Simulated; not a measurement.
# BrCd2FO4, a composed functional: a self-consistent calculation at fixed positions

Program: an electronic-structure code (development build), plane waves with its own PAW datasets. The cell is a known structure type with other elements put in, at an estimated volume. It was generated, and needn't be a real material.

## Input

Lengths are in Å, energies in eV and positions fractional. Keys for the starting density, mixing and convergence are left out.

```yaml
crystal:
  lattice:
    - [3.572095, 0.0, 0.0]
    - [0.0, 3.572095, 0.0]
    - [0.0, 0.0, 8.404661]
  atoms:
    - { symbol: Br, position: [0.0, 0.0, 0.5] }
    - { symbol: Cd, position: [0.5, 0.5, 0.7257] }
    - { symbol: Cd, position: [0.5, 0.5, 0.2743] }
    - { symbol: F, position: [0.0, 0.0, 0.0] }
    - { symbol: O, position: [0.5, 0.0, 0.847] }
    - { symbol: O, position: [0.0, 0.5, 0.847] }
    - { symbol: O, position: [0.5, 0.0, 0.153] }
    - { symbol: O, position: [0.0, 0.5, 0.153] }
kpoints:
  mp_grid: { grid: [5, 5, 2], shift: [0.0, 0.0, 0.5] }
magnetization:
  spin_polarized: false
scf:
  occupations: { method: methfessel_paxton, width: 0.0299 }
  lower_state_search: "off"
hamiltonian:
  pseudopotentials: { kind: paw }
  xc: { exchange: pbe, correlation: pbe }
basis:
  ecutwfc: 420
```

## Result

- Free energy: -22351.7464 eV per cell, -2793.9683 eV per atom (its zero depends on the PAW datasets)
- Energy extrapolated to zero smearing: -22351.7455 eV per cell
- Valence electrons: 78
- k-points at the start of the run: 6
- Spin: not polarised

Electrons near each atom are the smooth valence density's integral over a sphere (radii in Å: Br 1.40, Cd 1.40, F 0.96, O 0.95). The spheres may overlap, only waves up to 11 Å⁻¹ are summed, and the values aren't ionic charges.

| Atom | Electrons |
|---|---|
| Br 1 | 6.09 |
| Cd 2 | 19.09 |
| Cd 3 | 19.09 |
| F 4 | 6.37 |
| O 5 | 5.39 |
| O 6 | 5.39 |
| O 7 | 5.39 |
| O 8 | 5.39 |

Long-wave Fourier components of the smooth valence density, as its integral over the cell times exp(-iG·r), in electrons:

| h k l | d, Å | Re | Im |
|---|---|---|---|
| 0 0 1 | 8.405 | 8.10 | 0.00 |
| 0 0 2 | 4.202 | -26.9 | 0.00 |
| 0 1 0 | 3.572 | -20.0 | 0.00 |
| 1 0 0 | 3.572 | -20.0 | 0.00 |
| 0 1 1 | 3.288 | 6.53 | 0.00 |
| 0 1 -1 | 3.288 | 6.53 | 0.00 |
| 1 0 1 | 3.288 | 6.53 | 0.00 |
| 1 0 -1 | 3.288 | 6.53 | 0.00 |
| 0 0 3 | 2.802 | -1.96 | 0.00 |
| 0 1 2 | 2.722 | 31.3 | 0.00 |
| 0 1 -2 | 2.722 | 31.3 | 0.00 |
| 1 0 2 | 2.722 | 31.3 | 0.00 |
| 1 0 -2 | 2.722 | 31.3 | 0.00 |
| 1 1 0 | 2.526 | 15.0 | 0.00 |

This state isn't known to be the ground state.
